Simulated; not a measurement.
# Pr2Co2SiC, PBE +U: a self-consistent calculation at fixed positions

Program: an electronic-structure code (development build), plane waves with its own PAW datasets. The cell matches entry 4338730 of the Crystallography Open Database, at 1.021 times its volume per atom.

## Input

Lengths are in Å, energies in eV and positions fractional. Keys for the starting density, mixing and convergence are left out.

```yaml
crystal:
  lattice:
    - [-2.01524356, 3.07434525, 4.52570123]
    - [2.01524356, -3.07434525, 4.52570123]
    - [2.01524356, 3.07434525, -4.52570123]
  atoms:
    - { symbol: Pr, position: [0.30991, 0.80991, 0.5], spin: 2.0 }
    - { symbol: Pr, position: [0.69009, 0.19009, 0.5], spin: 2.0 }
    - { symbol: Co, position: [0.7956, 0.5, 0.2956], spin: 3.0 }
    - { symbol: Co, position: [0.2044, 0.5, 0.7044], spin: 3.0 }
    - { symbol: Si, position: [0.0, 0.0, 0.0], spin: 0.0 }
    - { symbol: C, position: [0.5, 0.5, 0.0], spin: 0.0 }
kpoints:
  mp_grid: { grid: [4, 5, 5], shift: [0.5, 0.5, 0.0] }
magnetization:
  spin_polarized: true
scf:
  occupations: { method: fermi_dirac }
hamiltonian:
  pseudopotentials: { kind: paw }
  xc: pbe
  hubbard:
    projectors: all-electron-ortho-atomic
    sites:
      - { species: Co, l: d, u_eff: 4.27 }
      - { species: Pr, l: f, u_eff: 7.18 }
basis:
  ecutwfc: 420
```

## Result

- Free energy: -25003.3294 eV per cell, -4167.2216 eV per atom (its zero depends on the PAW datasets)
- Energy extrapolated to zero smearing: -25003.2795 eV per cell
- Valence electrons: 68
- k-points at the start of the run: 50 (the crystal's symmetry wasn't imposed)
- Spin: collinear
- Total spin moment of the cell: about 4.5 μB

Electrons near each atom are the smooth valence density's integral over a sphere (radii in Å: Pr 1.40, Co 1.39, Si 1.40, C 1.06). The spheres may overlap, only waves up to 11 Å⁻¹ are summed, and the values aren't ionic charges. The spin moments are the program's own, from other spheres that don't overlap.

| Atom | Electrons | Spin moment, μB |
|---|---|---|
| Pr 1 | 10.39 | 2.00 |
| Pr 2 | 10.39 | 2.00 |
| Co 3 | 17.11 | 1.43 |
| Co 4 | 17.10 | -1.45 |
| Si 5 | 3.46 | -0.02 |
| C 6 | 3.94 | -0.03 |

Long-wave Fourier components of the smooth valence density, as its integral over the cell times exp(-iG·r), in electrons:

| h k l | d, Å | Re | Im |
|---|---|---|---|
| 0 1 -1 | 5.086 | 0.95 | -0.01 |
| 1 0 0 | 5.086 | 0.95 | 0.01 |
| 1 1 -1 | 4.526 | 22.6 | 0.00 |
| 0 1 0 | 3.682 | -23.5 | -0.01 |
| 1 0 -1 | 3.682 | -23.5 | 0.02 |
| 0 0 1 | 3.371 | -16.3 | 0.01 |
| 1 -1 0 | 3.371 | -16.3 | -0.02 |
| 1 -1 1 | 3.074 | -6.22 | 0.01 |
| 1 2 -2 | 2.709 | 14.0 | 0.00 |
| 2 1 -1 | 2.709 | 14.0 | 0.00 |
| 0 2 -1 | 2.703 | 3.05 | 0.04 |
| 1 1 0 | 2.703 | 3.06 | 0.03 |
| 1 1 -2 | 2.703 | 3.06 | -0.03 |
| 2 0 -1 | 2.703 | 3.05 | -0.04 |

This state isn't known to be the ground state. An open f shell has many self-consistent states, and a run often ends in a higher one.
